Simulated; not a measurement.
# Ti2N2Br2K2O4La2, r2SCAN +U: a self-consistent calculation at fixed positions

Program: an electronic-structure code (development build), plane waves with its own PAW datasets. The cell is a stack of two films. It was generated, and needn't be a real material.

## Input

Lengths are in Å, energies in eV and positions fractional. Keys for the starting density, mixing and convergence are left out.

```yaml
crystal:
  lattice:
    - [7.822509, -0.004163, 0.10008]
    - [-0.529913, -3.452248, -0.024375]
    - [0.141657, 0.054088, 10.140658]
  atoms:
    - { symbol: Ti, position: [0.618371, 0.765189, 0.100535] }
    - { symbol: Ti, position: [0.468864, 0.293798, 0.30117] }
    - { symbol: "N", position: [0.493534, 0.276585, 0.099818] }
    - { symbol: "N", position: [0.592126, 0.762213, 0.316054] }
    - { symbol: Br, position: [0.888358, 0.284446, 0.113115] }
    - { symbol: Br, position: [0.223224, 0.825016, 0.315268] }
    - { symbol: K, position: [0.932099, 0.726678, 0.560335] }
    - { symbol: K, position: [0.8561, 0.212193, 0.814781] }
    - { symbol: O, position: [0.606839, 0.06463, 0.614808] }
    - { symbol: O, position: [0.530376, 0.485294, 0.885538] }
    - { symbol: O, position: [0.238216, 0.400054, 0.486443] }
    - { symbol: O, position: [0.201415, 0.776738, 0.733623] }
    - { symbol: La, position: [0.410618, 0.45915, 0.69972] }
    - { symbol: La, position: [0.29968, 0.899213, 0.952058] }
kpoints:
  mp_grid: { grid: [3, 5, 2], shift: [0.5, 0.5, 0.0] }
magnetization:
  spin_polarized: false
scf:
  occupations: { method: gaussian, width: 0.0152 }
  lower_state_search: "off"
hamiltonian:
  pseudopotentials: { kind: paw }
  xc: r2scan
  hubbard:
    projectors: all-electron-ortho-atomic
    sites: [{ species: Ti, l: d, u_eff: 6.87 }]
basis:
  ecutwfc: 500
```

## Result

- Free energy: -29249.7716 eV per cell, -2089.2694 eV per atom (its zero depends on the PAW datasets)
- Energy extrapolated to zero smearing: -29249.7703 eV per cell
- Valence electrons: 112
- k-points at the start of the run: 16
- Spin: not polarised

Electrons near each atom are the smooth valence density's integral over a sphere (radii in Å: Ti 1.40, N 1.02, Br 1.40, K 1.40, O 0.95, La 1.40). The spheres may overlap, only waves up to 11 Å⁻¹ are summed, and the values aren't ionic charges.

| Atom | Electrons |
|---|---|
| Ti 1 | 11.21 |
| Ti 2 | 11.43 |
| N 3 | 5.09 |
| N 4 | 4.94 |
| Br 5 | 6.18 |
| Br 6 | 6.22 |
| K 7 | 7.83 |
| K 8 | 7.86 |
| O 9 | 5.57 |
| O 10 | 5.71 |
| O 11 | 5.48 |
| O 12 | 5.70 |
| La 13 | 8.58 |
| La 14 | 8.35 |

Eigenvalues of the Hubbard occupation matrices (for one spin):

- Ti 1 3d: 0.09 0.11 0.19 0.29 0.48
- Ti 2 3d: 0.07 0.19 0.21 0.27 0.38

Long-wave Fourier components of the smooth valence density, as its integral over the cell times exp(-iG·r), in electrons:

| h k l | d, Å | Re | Im |
|---|---|---|---|
| 0 0 1 | 10.138 | 4.94 | 1.39 |
| 1 0 0 | 7.731 | -28.4 | -5.10 |
| 1 0 1 | 6.222 | -4.81 | 18.5 |
| 1 0 -1 | 6.075 | -11.9 | -3.06 |
| 0 0 2 | 5.069 | -7.49 | -6.17 |
| 1 0 2 | 4.288 | 20.8 | 1.06 |
| 1 0 -2 | 4.191 | -4.76 | 2.39 |
| 2 0 0 | 3.865 | 8.10 | 2.16 |
| 2 0 1 | 3.642 | -6.62 | -6.39 |
| 2 0 -1 | 3.582 | 10.4 | 8.06 |
| 0 1 0 | 3.452 | -4.70 | 1.33 |
| 0 0 3 | 3.379 | 3.87 | -0.71 |
| 1 -1 0 | 3.346 | 2.23 | -1.47 |
| 0 1 -1 | 3.279 | 3.20 | 0.16 |

This state isn't known to be the ground state.
